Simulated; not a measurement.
# Ni6MnO8, r2SCAN: a self-consistent calculation at fixed positions

Program: an electronic-structure code (development build), plane waves with its own PAW datasets. The cell is a slab in vacuum. It was generated, and needn't be a real material.

## Input

Lengths are in Å, energies in eV and positions fractional. Keys for the starting density, mixing and convergence are left out.

```yaml
crystal:
  lattice:
    - [6.045323, 0.0, 0.0]
    - [2.866085, 5.133618, 0.0]
    - [0.0, 0.0, 20.78335533]
  atoms:
    - { symbol: Ni, position: [0.965474, 0.456818, 0.40946049] }
    - { symbol: Ni, position: [0.450079, 0.966489, 0.41345659] }
    - { symbol: Ni, position: [0.301271, 0.767851, 0.52461881] }
    - { symbol: Ni, position: [0.808823, 0.267889, 0.52474758] }
    - { symbol: Ni, position: [0.963869, 0.95289, 0.40898112] }
    - { symbol: Ni, position: [0.279959, 0.289395, 0.52268306] }
    - { symbol: Mn, position: [0.78765, 0.777333, 0.53373756] }
    - { symbol: O, position: [0.433655, 0.456656, 0.58715072] }
    - { symbol: O, position: [0.14399, 0.088773, 0.45824947] }
    - { symbol: O, position: [0.630755, 0.108984, 0.46566344] }
    - { symbol: O, position: [0.476443, 0.936049, 0.59101888] }
    - { symbol: O, position: [0.943267, 0.471501, 0.58435843] }
    - { symbol: O, position: [0.111502, 0.65419, 0.47111509] }
    - { symbol: O, position: [0.937706, 0.935162, 0.57866254] }
    - { symbol: O, position: [0.639194, 0.636313, 0.47201899] }
kpoints:
  mp_grid: { grid: [4, 4, 1], shift: [0.5, 0.0, 0.0] }
magnetization:
  spin_polarized: false
scf:
  occupations: { method: fermi_dirac }
  lower_state_search: "off"
hamiltonian:
  pseudopotentials: { kind: paw }
  xc: r2scan
efield:
  axis: 3
  dipole_correction: true
basis:
  ecutwfc: 500
```

## Result

- Free energy: -43504.8715 eV per cell, -2900.3248 eV per atom (its zero depends on the PAW datasets)
- Energy extrapolated to zero smearing: -43504.5813 eV per cell
- Valence electrons: 171
- k-points at the start of the run: 8
- Spin: not polarised

Electrons near each atom are the smooth valence density's integral over a sphere (radii in Å: Ni 1.38, Mn 1.40, O 0.95). The spheres may overlap, only waves up to 11 Å⁻¹ are summed, and the values aren't ionic charges.

| Atom | Electrons |
|---|---|
| Ni 1 | 17.15 |
| Ni 2 | 17.60 |
| Ni 3 | 17.56 |
| Ni 4 | 17.33 |
| Ni 5 | 17.48 |
| Ni 6 | 17.27 |
| Mn 7 | 15.24 |
| O 8 | 5.35 |
| O 9 | 5.69 |
| O 10 | 5.60 |
| O 11 | 5.38 |
| O 12 | 5.45 |
| O 13 | 5.64 |
| O 14 | 5.50 |
| O 15 | 5.63 |

Long-wave Fourier components of the smooth valence density, as its integral over the cell times exp(-iG·r), in electrons:

| h k l | d, Å | Re | Im |
|---|---|---|---|
| 0 0 1 | 20.783 | -157 | -9.96 |
| 0 0 2 | 10.392 | 118 | 14.6 |
| 0 0 3 | 6.928 | -68.0 | -10.7 |
| 1 0 0 | 5.278 | 16.9 | -0.03 |
| 0 0 4 | 5.196 | 20.6 | -1.16 |
| 1 1 0 | 5.140 | -13.2 | -7.96 |
| 0 1 0 | 5.134 | 15.3 | 4.96 |
| 1 0 1 | 5.116 | -13.8 | -8.87 |
| 1 0 -1 | 5.116 | -14.6 | 10.0 |
| 1 1 1 | 4.989 | 6.11 | 13.2 |
| 1 1 -1 | 4.989 | 15.2 | 0.69 |
| 0 1 1 | 4.984 | -12.3 | -13.4 |
| 0 1 -1 | 4.984 | -13.6 | 5.35 |
| 1 0 2 | 4.706 | 6.73 | 13.1 |

This state isn't known to be the ground state.
